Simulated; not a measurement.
# NaBr, PBE: a self-consistent calculation at fixed positions

Program: an electronic-structure code (development build), plane waves with its own PAW datasets. The cell matches entry 9007466 of the Crystallography Open Database, at 0.974 times its volume per atom.

## Input

Lengths are in Å, energies in eV and positions fractional. Keys for the starting density, mixing and convergence are left out.

```yaml
crystal:
  lattice:
    - [0.0, 2.973253, 2.973253]
    - [2.973253, 0.0, 2.973253]
    - [2.973253, 2.973253, 0.0]
  atoms:
    - { symbol: Na, position: [0.0, 0.0, 0.0] }
    - { symbol: Br, position: [0.5, 0.5, 0.5] }
kpoints:
  mp_grid: { grid: [5, 5, 5], shift: [0.0, 0.0, 0.0] }
magnetization:
  spin_polarized: false
scf:
  occupations: { method: fermi_dirac }
  lower_state_search: "off"
hamiltonian:
  pseudopotentials: { kind: paw }
  xc: pbe
basis:
  ecutwfc: 420
```

## Result

- Free energy: -4272.7566 eV per cell, -2136.3783 eV per atom (its zero depends on the PAW datasets)
- Energy extrapolated to zero smearing: -4272.7566 eV per cell
- Valence electrons: 16
- k-points at the start of the run: 10
- Spin: not polarised

Electrons near each atom are the smooth valence density's integral over a sphere (radii in Å: Na 1.40, Br 1.40). The spheres may overlap, only waves up to 11 Å⁻¹ are summed, and the values aren't ionic charges.

| Atom | Electrons |
|---|---|
| Na 1 | 8.23 |
| Br 2 | 6.13 |

Long-wave Fourier components of the smooth valence density, as its integral over the cell times exp(-iG·r), in electrons:

| h k l | d, Å | Re | Im |
|---|---|---|---|
| 0 0 1 | 3.433 | 3.36 | 0.00 |
| 0 1 0 | 3.433 | 3.36 | 0.00 |
| 1 0 0 | 3.433 | 3.36 | 0.00 |
| 1 1 1 | 3.433 | 3.36 | 0.00 |
| 0 1 1 | 2.973 | 9.46 | 0.00 |
| 1 0 1 | 2.973 | 9.46 | 0.00 |
| 1 1 0 | 2.973 | 9.46 | 0.00 |
| 1 2 1 | 2.102 | 6.49 | 0.00 |
| 2 1 1 | 2.102 | 6.49 | 0.00 |
| 0 1 -1 | 2.102 | 6.49 | 0.00 |
| 1 0 -1 | 2.102 | 6.49 | 0.00 |
| 1 1 2 | 2.102 | 6.49 | 0.00 |
| 1 -1 0 | 2.102 | 6.49 | 0.00 |
| 1 1 -1 | 1.793 | 4.56 | 0.00 |

This state isn't known to be the ground state.
